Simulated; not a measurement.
# Al2N6Zr8, a composed functional: a self-consistent calculation at fixed positions

Program: an electronic-structure code (development build), plane waves with its own PAW datasets. The cell is disordered. It was generated, and needn't be a real material.

## Input

Lengths are in Å, energies in eV and positions fractional. Keys for the starting density, mixing and convergence are left out.

```yaml
crystal:
  lattice:
    - [6.071284, -0.355818, 0.275388]
    - [0.323194, 5.394978, 2.184748]
    - [-0.618032, 0.552121, 6.323693]
  atoms:
    - { symbol: Al, position: [0.615785, 0.644788, 0.474243] }
    - { symbol: Al, position: [0.593063, 0.214834, 0.157227] }
    - { symbol: "N", position: [0.250986, 0.641098, 0.717647] }
    - { symbol: "N", position: [0.508172, 0.57206, 0.764832] }
    - { symbol: Zr, position: [0.03887, 0.887475, 0.802028] }
    - { symbol: Zr, position: [0.224134, 0.413198, 0.115189] }
    - { symbol: Zr, position: [0.344498, 0.22706, 0.809469] }
    - { symbol: Zr, position: [0.680383, 0.86573, 0.055199] }
    - { symbol: Zr, position: [0.940538, 0.41671, 0.433653] }
    - { symbol: Zr, position: [0.847661, 0.420169, 0.84955] }
    - { symbol: Zr, position: [0.430323, 0.987418, 0.535187] }
    - { symbol: Zr, position: [0.214757, 0.845516, 0.224236] }
    - { symbol: "N", position: [0.769144, 0.841689, 0.590912] }
    - { symbol: "N", position: [0.374225, 0.469861, 0.438254] }
    - { symbol: "N", position: [0.994702, 0.864142, 0.472454] }
    - { symbol: "N", position: [0.592326, 0.422649, 0.335659] }
kpoints:
  mp_grid: { grid: [3, 4, 3], shift: [0.0, 0.5, 0.0] }
magnetization:
  spin_polarized: false
scf:
  occupations: { method: cold, width: 0.1032 }
  lower_state_search: "off"
hamiltonian:
  pseudopotentials: { kind: paw }
  xc: { exchange: r2scan, correlation: pbesol }
basis:
  ecutwfc: 500
```

## Result

- Free energy: -37005.3693 eV per cell, -2312.8356 eV per atom (its zero depends on the PAW datasets)
- Energy extrapolated to zero smearing: -37005.3696 eV per cell
- Valence electrons: 132
- k-points at the start of the run: 18
- Spin: not polarised

Electrons near each atom are the smooth valence density's integral over a sphere (radii in Å: Al 1.40, N 1.02, Zr 1.40). The spheres may overlap, only waves up to 11 Å⁻¹ are summed, and the values aren't ionic charges.

| Atom | Electrons |
|---|---|
| Al 1 | 4.52 |
| Al 2 | 3.11 |
| N 3 | 5.09 |
| N 4 | 5.22 |
| Zr 5 | 10.78 |
| Zr 6 | 10.67 |
| Zr 7 | 10.84 |
| Zr 8 | 10.48 |
| Zr 9 | 10.51 |
| Zr 10 | 10.61 |
| Zr 11 | 10.74 |
| Zr 12 | 10.63 |
| N 13 | 5.19 |
| N 14 | 5.21 |
| N 15 | 4.94 |
| N 16 | 5.17 |

Long-wave Fourier components of the smooth valence density, as its integral over the cell times exp(-iG·r), in electrons:

| h k l | d, Å | Re | Im |
|---|---|---|---|
| 1 0 0 | 6.071 | -0.10 | -11.4 |
| 0 0 1 | 5.692 | -3.86 | 8.01 |
| 0 1 0 | 5.210 | -5.22 | 7.31 |
| 0 1 1 | 5.166 | 1.04 | -0.36 |
| 1 0 -1 | 4.311 | 4.80 | -2.17 |
| 1 1 0 | 4.053 | -5.67 | 3.35 |
| 1 0 1 | 4.010 | -0.75 | 0.76 |
| 1 -1 -1 | 3.969 | -0.82 | -0.76 |
| 1 1 1 | 3.901 | -3.03 | 4.98 |
| 1 -1 0 | 3.862 | 1.16 | -6.91 |
| 0 1 -1 | 3.196 | -0.77 | -5.14 |
| 0 1 2 | 3.165 | 17.2 | -13.2 |
| 2 0 0 | 3.035 | -4.23 | 8.02 |
| 0 2 1 | 2.914 | 2.53 | -1.90 |

This state isn't known to be the ground state.
